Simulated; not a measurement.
# Si2LuPt2, r2SCAN: a self-consistent calculation at fixed positions

Program: an electronic-structure code (development build), plane waves with its own PAW datasets. The cell matches entry 1538219 of the Crystallography Open Database, at 0.966 times its volume per atom.

## Input

Lengths are in Å, energies in eV and positions fractional. Keys for the starting density, mixing and convergence are left out.

```yaml
crystal:
  lattice:
    - [-2.02439667, 2.02439667, 4.9130375]
    - [2.02439667, -2.02439667, 4.9130375]
    - [2.02439667, 2.02439667, -4.9130375]
  atoms:
    - { symbol: Si, position: [0.37, 0.37, 0.0] }
    - { symbol: Si, position: [0.63, 0.63, 0.0] }
    - { symbol: Lu, position: [0.0, 0.0, 0.0] }
    - { symbol: Pt, position: [0.75, 0.25, 0.5] }
    - { symbol: Pt, position: [0.25, 0.75, 0.5] }
kpoints:
  mp_grid: { grid: [5, 5, 6], shift: [0.0, 0.0, 0.0] }
magnetization:
  spin_polarized: false
scf:
  occupations: { method: fermi_dirac }
  lower_state_search: "off"
hamiltonian:
  pseudopotentials: { kind: paw }
  xc: r2scan
basis:
  ecutwfc: 500
```

## Result

- Free energy: -41099.9877 eV per cell, -8219.9975 eV per atom (its zero depends on the PAW datasets)
- Energy extrapolated to zero smearing: -41099.9494 eV per cell
- Valence electrons: 69
- k-points at the start of the run: 48
- Spin: not polarised

Electrons near each atom are the smooth valence density's integral over a sphere (radii in Å: Si 1.40, Lu 1.40, Pt 1.40). The spheres may overlap, only waves up to 11 Å⁻¹ are summed, and the values aren't ionic charges.

| Atom | Electrons |
|---|---|
| Si 1 | 4.17 |
| Si 2 | 4.17 |
| Lu 3 | 22.80 |
| Pt 4 | 17.54 |
| Pt 5 | 17.54 |

Long-wave Fourier components of the smooth valence density, as its integral over the cell times exp(-iG·r), in electrons:

| h k l | d, Å | Re | Im |
|---|---|---|---|
| 1 1 -1 | 4.913 | -8.60 | 0.00 |
| 0 1 0 | 3.744 | 16.7 | 0.00 |
| 0 1 -1 | 3.744 | 16.7 | 0.00 |
| 1 0 0 | 3.744 | 16.7 | 0.00 |
| 1 0 -1 | 3.744 | 16.7 | 0.00 |
| 0 0 1 | 2.863 | -2.38 | 0.00 |
| 1 -1 0 | 2.863 | -2.37 | 0.00 |
| 1 2 -2 | 2.546 | 16.3 | 0.00 |
| 1 2 -1 | 2.546 | 16.3 | 0.00 |
| 2 1 -2 | 2.546 | 16.3 | 0.00 |
| 2 1 -1 | 2.546 | 16.3 | 0.00 |
| 0 2 -1 | 2.474 | 32.6 | 0.00 |
| 1 1 0 | 2.474 | 32.6 | 0.00 |
| 1 1 -2 | 2.474 | 32.6 | 0.00 |

This state isn't known to be the ground state.
